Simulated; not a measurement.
# Pt2Cu2P2S4, r2SCAN: a self-consistent calculation at fixed positions

Program: an electronic-structure code (development build), plane waves with its own PAW datasets. The cell is a known structure type with other elements put in, then strained and with its atoms displaced. It was generated, and needn't be a real material.

## Input

Lengths are in Å, energies in eV and positions fractional. Keys for the starting density, mixing and convergence are left out.

```yaml
crystal:
  lattice:
    - [-5.799239, 0.088009, -0.019091]
    - [0.012253, 0.000711, 3.787648]
    - [-0.113254, 7.992176, 1.895326]
  atoms:
    - { symbol: Pt, position: [0.732043, 0.863639, 0.35701] }
    - { symbol: Pt, position: [0.244265, 0.235964, 0.621084] }
    - { symbol: Cu, position: [0.734912, 0.53641, 0.91521] }
    - { symbol: Cu, position: [0.260689, 0.512743, 0.084546] }
    - { symbol: P, position: [0.141216, 0.775402, 0.456486] }
    - { symbol: P, position: [0.614594, 0.300528, 0.544855] }
    - { symbol: S, position: [0.329922, 0.649415, 0.838666] }
    - { symbol: S, position: [0.848516, 0.464869, 0.165027] }
    - { symbol: S, position: [0.33603, 0.911009, 0.251486] }
    - { symbol: S, position: [0.834974, 0.190563, 0.766531] }
kpoints:
  mp_grid: { grid: [3, 5, 3], shift: [0.5, 0.5, 0.0] }
magnetization:
  spin_polarized: false
scf:
  occupations: { method: fermi_dirac }
  lower_state_search: "off"
hamiltonian:
  pseudopotentials: { kind: paw }
  xc: r2scan
basis:
  ecutwfc: 500
```

## Result

- Free energy: -43481.3941 eV per cell, -4348.1394 eV per atom (its zero depends on the PAW datasets)
- Energy extrapolated to zero smearing: -43481.3675 eV per cell
- Valence electrons: 108
- k-points at the start of the run: 23
- Spin: not polarised

Electrons near each atom are the smooth valence density's integral over a sphere (radii in Å: Pt 1.40, Cu 1.40, P 1.39, S 1.32). The spheres may overlap, only waves up to 11 Å⁻¹ are summed, and the values aren't ionic charges.

| Atom | Electrons |
|---|---|
| Pt 1 | 17.02 |
| Pt 2 | 17.22 |
| Cu 3 | 18.95 |
| Cu 4 | 18.92 |
| P 5 | 5.07 |
| P 6 | 4.85 |
| S 7 | 5.55 |
| S 8 | 5.46 |
| S 9 | 5.68 |
| S 10 | 5.54 |

Long-wave Fourier components of the smooth valence density, as its integral over the cell times exp(-iG·r), in electrons:

| h k l | d, Å | Re | Im |
|---|---|---|---|
| 0 0 1 | 7.989 | 6.78 | -1.56 |
| 1 0 0 | 5.797 | -4.01 | -0.79 |
| 1 0 1 | 4.761 | 0.90 | 2.63 |
| 1 0 -1 | 4.626 | -2.61 | 1.41 |
| 0 0 2 | 3.994 | 7.26 | 0.66 |
| 0 1 1 | 3.686 | -16.9 | 1.64 |
| 0 1 0 | 3.685 | -23.4 | 2.58 |
| 1 0 2 | 3.337 | -45.3 | -6.66 |
| 1 0 -2 | 3.244 | 42.3 | -0.34 |
| 1 -1 0 | 3.129 | 14.0 | 6.96 |
| 1 1 1 | 3.111 | 28.1 | -2.55 |
| 1 -1 -1 | 3.110 | -23.4 | -6.39 |
| 1 1 0 | 3.091 | -12.5 | 1.44 |
| 0 1 2 | 3.087 | -42.0 | 8.10 |

This state isn't known to be the ground state.
